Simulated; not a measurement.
# C4W4Ni2Hg2, LDA: a self-consistent calculation at fixed positions

Program: an electronic-structure code (development build), plane waves with its own PAW datasets. The cell is a stack of two films. It was generated, and needn't be a real material.

## Input

Lengths are in Å, energies in eV and positions fractional. Keys for the starting density, mixing and convergence are left out.

```yaml
crystal:
  lattice:
    - [2.87751, 0.030794, -0.068962]
    - [0.031276, 3.047089, 0.02189]
    - [-0.388254, 0.12134, 16.025215]
  atoms:
    - { symbol: C, position: [0.02784, 0.347811, 0.02124] }
    - { symbol: C, position: [0.46067, 0.349015, 0.164627] }
    - { symbol: C, position: [0.024138, 0.364357, 0.316572] }
    - { symbol: C, position: [0.509427, 0.347556, 0.447942] }
    - { symbol: W, position: [0.024557, 0.840301, 0.122244] }
    - { symbol: W, position: [0.520613, 0.844648, 0.251815] }
    - { symbol: W, position: [0.940749, 0.875128, 0.395245] }
    - { symbol: W, position: [0.525037, 0.812218, 0.537752] }
    - { symbol: Ni, position: [0.20579, 0.513043, 0.644775] }
    - { symbol: Ni, position: [0.278195, 0.546655, 0.840341] }
    - { symbol: Hg, position: [0.727025, 0.058404, 0.754732] }
    - { symbol: Hg, position: [0.712573, 0.058707, 0.935798] }
kpoints:
  mp_grid: { grid: [6, 6, 2], shift: [0.5, 0.0, 0.5] }
magnetization:
  spin_polarized: false
scf:
  occupations: { method: methfessel_paxton, width: 0.0313 }
  lower_state_search: "off"
hamiltonian:
  pseudopotentials: { kind: paw }
  xc: lda
basis:
  ecutwfc: 420
```

## Result

- Free energy: -80073.4031 eV per cell, -6672.7836 eV per atom (its zero depends on the PAW datasets)
- Energy extrapolated to zero smearing: -80073.4031 eV per cell
- Valence electrons: 148
- k-points at the start of the run: 36
- Spin: not polarised

Electrons near each atom are the smooth valence density's integral over a sphere (radii in Å: C 1.06, W 1.40, Ni 1.38, Hg 1.40). The spheres may overlap, only waves up to 11 Å⁻¹ are summed, and the values aren't ionic charges.

| Atom | Electrons |
|---|---|
| C 1 | 3.86 |
| C 2 | 4.24 |
| C 3 | 4.12 |
| C 4 | 4.10 |
| W 5 | 13.20 |
| W 6 | 13.32 |
| W 7 | 13.43 |
| W 8 | 12.91 |
| Ni 9 | 17.98 |
| Ni 10 | 18.14 |
| Hg 11 | 19.01 |
| Hg 12 | 19.24 |

Long-wave Fourier components of the smooth valence density, as its integral over the cell times exp(-iG·r), in electrons:

| h k l | d, Å | Re | Im |
|---|---|---|---|
| 0 0 1 | 16.010 | 3.46 | 19.4 |
| 0 0 2 | 8.005 | -12.7 | 8.29 |
| 0 0 3 | 5.337 | -6.94 | 4.38 |
| 0 0 4 | 4.003 | -10.2 | 5.54 |
| 0 0 5 | 3.202 | 2.27 | 2.63 |
| 0 1 0 | 3.046 | 7.32 | 13.2 |
| 0 1 1 | 3.001 | 18.1 | -21.2 |
| 0 1 -1 | 2.984 | -1.70 | 2.38 |
| 1 0 0 | 2.874 | -3.57 | -0.18 |
| 0 1 2 | 2.862 | 9.46 | 9.16 |
| 1 0 -1 | 2.853 | -2.80 | 12.4 |
| 0 1 -2 | 2.833 | -0.73 | -9.88 |
| 1 0 1 | 2.806 | 8.01 | 2.14 |
| 1 0 -2 | 2.748 | 15.1 | 9.52 |

This state isn't known to be the ground state.
